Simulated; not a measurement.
# NGa8Gd2, a composed functional: a self-consistent calculation at fixed positions

Program: an electronic-structure code (development build), plane waves with its own PAW datasets. The cell is a known structure type with other elements put in, at an estimated volume. It was generated, and needn't be a real material.

## Input

Lengths are in Å, energies in eV and positions fractional. Keys for the starting density, mixing and convergence are left out.

```yaml
crystal:
  lattice:
    - [4.205703, 0.0, 0.0]
    - [0.0, 4.205703, 0.0]
    - [0.0, 0.0, 11.013509]
  atoms:
    - { symbol: "N", position: [0.0, 0.0, 0.0] }
    - { symbol: Ga, position: [0.0, 0.5, 0.1085] }
    - { symbol: Ga, position: [0.5, 0.0, 0.1085] }
    - { symbol: Ga, position: [0.0, 0.5, 0.8915] }
    - { symbol: Ga, position: [0.5, 0.0, 0.8915] }
    - { symbol: Ga, position: [0.5, 0.5, 0.283] }
    - { symbol: Ga, position: [0.5, 0.5, 0.717] }
    - { symbol: Gd, position: [0.0, 0.0, 0.315] }
    - { symbol: Gd, position: [0.0, 0.0, 0.685] }
    - { symbol: Ga, position: [0.0, 0.5, 0.5] }
    - { symbol: Ga, position: [0.5, 0.0, 0.5] }
kpoints:
  mp_grid: { grid: [4, 4, 2], shift: [0.0, 0.0, 0.5] }
magnetization:
  spin_polarized: false
scf:
  occupations: { method: fermi_dirac }
  lower_state_search: "off"
hamiltonian:
  pseudopotentials: { kind: paw }
  xc: { exchange: rpw86, correlation: pbe }
basis:
  ecutwfc: 420
```

## Result

- Free energy: -49673.6132 eV per cell, -4515.7830 eV per atom (its zero depends on the PAW datasets)
- Energy extrapolated to zero smearing: -49672.9833 eV per cell
- Valence electrons: 145
- k-points at the start of the run: 6
- Spin: not polarised

Electrons near each atom are the smooth valence density's integral over a sphere (radii in Å: N 1.02, Ga 1.40, Gd 1.40). The spheres may overlap, only waves up to 11 Å⁻¹ are summed, and the values aren't ionic charges.

| Atom | Electrons |
|---|---|
| N 1 | 4.55 |
| Ga 2 | 12.05 |
| Ga 3 | 12.05 |
| Ga 4 | 12.05 |
| Ga 5 | 12.05 |
| Ga 6 | 12.00 |
| Ga 7 | 12.00 |
| Gd 8 | 15.99 |
| Gd 9 | 15.99 |
| Ga 10 | 12.05 |
| Ga 11 | 12.05 |

Long-wave Fourier components of the smooth valence density, as its integral over the cell times exp(-iG·r), in electrons:

| h k l | d, Å | Re | Im |
|---|---|---|---|
| 0 0 1 | 11.014 | -0.10 | 0.00 |
| 0 0 2 | 5.507 | -4.67 | 0.00 |
| 0 1 0 | 4.206 | 9.49 | 0.00 |
| 1 0 0 | 4.206 | 9.49 | 0.00 |
| 0 1 1 | 3.929 | -1.97 | 0.00 |
| 0 1 -1 | 3.929 | -1.97 | 0.00 |
| 1 0 1 | 3.929 | -1.97 | 0.00 |
| 1 0 -1 | 3.929 | -1.97 | 0.00 |
| 0 0 3 | 3.671 | 0.34 | 0.00 |
| 0 1 2 | 3.342 | 5.67 | 0.00 |
| 0 1 -2 | 3.342 | 5.67 | 0.00 |
| 1 0 2 | 3.342 | 5.67 | 0.00 |
| 1 0 -2 | 3.342 | 5.67 | 0.00 |
| 1 1 0 | 2.974 | -12.1 | 0.00 |

A later search on this cell and these settings reached a state 1.6 meV per atom lower, so the state above isn't the ground state.
